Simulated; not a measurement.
# Se2Cu2Na2, a composed functional: a self-consistent calculation at fixed positions

Program: an electronic-structure code (development build), plane waves with its own PAW datasets. The cell is a crystal's, with a point defect. It was generated, and needn't be a real material.

## Input

Lengths are in Å, energies in eV and positions fractional. Keys for the starting density, mixing and convergence are left out.

```yaml
crystal:
  lattice:
    - [4.129137, 0.08871, 0.183688]
    - [0.08871, 3.847138, -0.083291]
    - [0.305549, -0.138548, 6.67045]
  atoms:
    - { symbol: Se, position: [0.299466, 0.252447, 0.743974] }
    - { symbol: Se, position: [0.722128, 0.705124, 0.28075] }
    - { symbol: Cu, position: [0.252471, 0.355976, 0.140428], spin: 1.0 }
    - { symbol: Na, position: [0.76632, 0.628354, 0.865286] }
    - { symbol: Cu, position: [0.76888, 0.231548, 0.493089], spin: 1.0 }
    - { symbol: Na, position: [0.256577, 0.770244, 0.473814] }
kpoints:
  mp_grid: { grid: [3, 3, 2], shift: [0, 0, 0] }
magnetization:
  spin_polarized: true
scf:
  occupations: { method: fermi_dirac, width: 0.0172 }
hamiltonian:
  pseudopotentials: { kind: paw }
  xc: { exchange: pbesol, correlation: pbesol, exx: { coeff: 0.181 } }
basis:
  ecutwfc: 420
```

## Result

The hybrid ran on the mesh above. Its free energy and density were then corrected to a 5×5×3 mesh, by adding the change that a PBEsol run showed between the two meshes.

- Free energy: -27018.4284 eV per cell, -4503.0714 eV per atom (its zero depends on the PAW datasets)
- Valence electrons: 88
- k-points at the start of the run: 10
- Spin: collinear, with every site's spin moment under 0.01 μB

Electrons near each atom are the smooth valence density's integral over a sphere (radii in Å: Se 1.40, Cu 1.40, Na 1.40). The spheres may overlap, only waves up to 11 Å⁻¹ are summed, and the values aren't ionic charges.

| Atom | Electrons |
|---|---|
| Se 1 | 15.18 |
| Se 2 | 15.28 |
| Cu 3 | 18.27 |
| Na 4 | 8.45 |
| Cu 5 | 18.67 |
| Na 6 | 8.93 |

Long-wave Fourier components of the smooth valence density, as the integral over the cell of the density times exp(-iG·r), in electrons:

| h k l | d, Å | Re | Im |
|---|---|---|---|
| 0 0 1 | 6.645 | -12.6 | -9.40 |
| 1 0 0 | 4.113 | -4.08 | 0.20 |
| 0 1 0 | 3.841 | -15.9 | -16.5 |
| 1 0 1 | 3.650 | 4.89 | -16.7 |
| 0 1 -1 | 3.393 | -21.5 | -4.16 |
| 1 0 -1 | 3.362 | -5.68 | -14.3 |
| 0 0 2 | 3.323 | -4.46 | -1.02 |
| 0 1 1 | 3.262 | -1.17 | 8.77 |
| 1 1 0 | 2.876 | -15.0 | 2.60 |
| 1 -1 0 | 2.743 | 15.2 | 2.30 |
| 1 0 2 | 2.709 | -17.5 | 10.6 |
| 1 1 1 | 2.669 | -26.0 | 7.07 |
| 1 -1 1 | 2.624 | 38.7 | -4.25 |
| 1 1 -1 | 2.611 | -29.6 | 2.48 |

This state isn't known to be the ground state.
